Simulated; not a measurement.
# Tl4Ir2, r2SCAN: a self-consistent calculation at fixed positions

Program: an electronic-structure code (development build), plane waves with its own PAW datasets. The cell is a known structure type with other elements put in, at an estimated volume. It was generated, and needn't be a real material.

## Input

Lengths are in Å, energies in eV and positions fractional. Keys for the starting density, mixing and convergence are left out.

```yaml
crystal:
  lattice:
    - [4.43311941, 0.0, 0.0]
    - [-2.21656021, 3.83919914, 0.0]
    - [0.0, 0.0, 10.85875698]
  atoms:
    - { symbol: Tl, position: [0.0, 0.0, 0.38] }
    - { symbol: Tl, position: [0.0, 0.0, 0.62] }
    - { symbol: Tl, position: [0.6667, 0.3333, 0.023] }
    - { symbol: Tl, position: [0.3333, 0.6667, 0.977] }
    - { symbol: Ir, position: [0.6667, 0.3333, 0.306] }
    - { symbol: Ir, position: [0.3333, 0.6667, 0.694] }
kpoints:
  mp_grid: { grid: [5, 5, 2], shift: [0.0, 0.0, 0.0] }
magnetization:
  spin_polarized: false
scf:
  occupations: { method: cold, width: 0.0544 }
  lower_state_search: "off"
hamiltonian:
  pseudopotentials: { kind: paw }
  xc: r2scan
basis:
  ecutwfc: 500
```

## Result

- Free energy: -69723.7470 eV per cell, -11620.6245 eV per atom (its zero depends on the PAW datasets)
- Energy extrapolated to zero smearing: -69723.7460 eV per cell
- Valence electrons: 86
- k-points at the start of the run: 18
- Spin: not polarised

Electrons near each atom are the smooth valence density's integral over a sphere (radii in Å: Tl 1.40, Ir 1.40). The spheres may overlap, only waves up to 11 Å⁻¹ are summed, and the values aren't ionic charges.

| Atom | Electrons |
|---|---|
| Tl 1 | 11.47 |
| Tl 2 | 11.47 |
| Tl 3 | 11.51 |
| Tl 4 | 11.51 |
| Ir 5 | 15.78 |
| Ir 6 | 15.78 |

Long-wave Fourier components of the smooth valence density, as its integral over the cell times exp(-iG·r), in electrons:

| h k l | d, Å | Re | Im |
|---|---|---|---|
| 0 0 1 | 10.859 | -4.86 | 0.00 |
| 0 0 2 | 5.429 | -0.58 | 0.00 |
| 0 1 0 | 3.839 | -3.59 | 0.00 |
| 1 0 0 | 3.839 | -3.59 | 0.00 |
| 1 -1 0 | 3.839 | -3.62 | 0.00 |
| 0 1 1 | 3.620 | -37.1 | 0.00 |
| 0 1 -1 | 3.620 | 5.04 | 0.00 |
| 1 0 1 | 3.620 | 5.04 | 0.00 |
| 1 0 -1 | 3.620 | -37.1 | 0.00 |
| 1 -1 1 | 3.620 | -37.1 | 0.00 |
| 1 -1 -1 | 3.620 | 5.03 | 0.00 |
| 0 0 3 | 3.620 | 45.8 | 0.00 |
| 0 1 2 | 3.135 | 10.0 | 0.00 |
| 0 1 -2 | 3.135 | -6.21 | 0.00 |

This state isn't known to be the ground state.
